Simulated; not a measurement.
# Fe2F4, a composed functional: a self-consistent calculation at fixed positions

Program: an electronic-structure code (development build), plane waves with its own PAW datasets. The cell is strained, with displaced atoms. It was generated, and needn't be a real material.

## Input

Lengths are in Å, energies in eV and positions fractional. Keys for the starting density, mixing and convergence are left out.

```yaml
crystal:
  lattice:
    - [4.786274, -0.004277, 0.007412]
    - [-0.004277, 4.791021, 0.001651]
    - [0.005226, 0.001164, 3.380372]
  atoms:
    - { symbol: Fe, position: [0.025181, 0.992619, 0.962638], spin: -4.0 }
    - { symbol: Fe, position: [0.512508, 0.511978, 0.52662], spin: 4.0 }
    - { symbol: F, position: [0.28696, 0.294189, 0.019521], spin: 0.0 }
    - { symbol: F, position: [0.222614, 0.766282, 0.569795], spin: 0.0 }
    - { symbol: F, position: [0.711463, 0.709951, 0.024024], spin: 0.0 }
    - { symbol: F, position: [0.764237, 0.20996, 0.521891], spin: 0.0 }
kpoints:
  mp_grid: { grid: [4, 4, 5], shift: [0, 0, 0] }
magnetization:
  spin_polarized: true
scf:
  occupations: { method: fermi_dirac }
hamiltonian:
  pseudopotentials: { kind: paw }
  xc: { preset: r2scan0, exx: 0.144 }
basis:
  ecutwfc: 500
```

## Result

- Free energy: -12210.8287 eV per cell, -2035.1381 eV per atom (its zero depends on the PAW datasets)
- Energy extrapolated to zero smearing: -12210.8287 eV per cell
- Valence electrons: 60
- k-points at the start of the run: 42
- Spin: collinear
- Total spin moment of the cell: about 0.0 μB

Electrons near each atom are the smooth valence density's integral over a sphere (radii in Å: Fe 1.40, F 0.96). The spheres may overlap, only waves up to 11 Å⁻¹ are summed, and the values aren't ionic charges. The spin moments are the program's own, from other spheres that don't overlap.

| Atom | Electrons | Spin moment, μB |
|---|---|---|
| Fe 1 | 15.26 | -3.38 |
| Fe 2 | 15.55 | 3.32 |
| F 3 | 6.77 | -0.02 |
| F 4 | 6.82 | 0.01 |
| F 5 | 6.77 | 0.01 |
| F 6 | 6.77 | 0.02 |

Long-wave Fourier components of the smooth valence density, as the integral over the cell of the density times exp(-iG·r), in electrons:

| h k l | d, Å | Re | Im |
|---|---|---|---|
| 0 1 0 | 4.791 | -1.11 | 1.81 |
| 1 0 0 | 4.786 | -1.51 | -0.98 |
| 1 -1 0 | 3.389 | 24.2 | -1.87 |
| 1 1 0 | 3.383 | 25.0 | -1.73 |
| 0 0 1 | 3.380 | 0.30 | 6.46 |
| 1 0 1 | 2.765 | 19.1 | -1.56 |
| 0 1 1 | 2.763 | 14.9 | 1.50 |
| 0 1 -1 | 2.761 | 18.2 | -1.48 |
| 1 0 -1 | 2.757 | 15.3 | -4.47 |
| 0 2 0 | 2.396 | 2.61 | -1.68 |
| 1 -1 1 | 2.395 | 18.4 | -2.14 |
| 1 1 1 | 2.394 | -17.0 | 7.15 |
| 2 0 0 | 2.393 | 1.54 | -5.49 |
| 1 -1 -1 | 2.391 | 16.7 | -2.16 |

This state isn't known to be the ground state. A hybrid can settle in a wrong state on a partly filled d or f shell, so these values are doubtful.
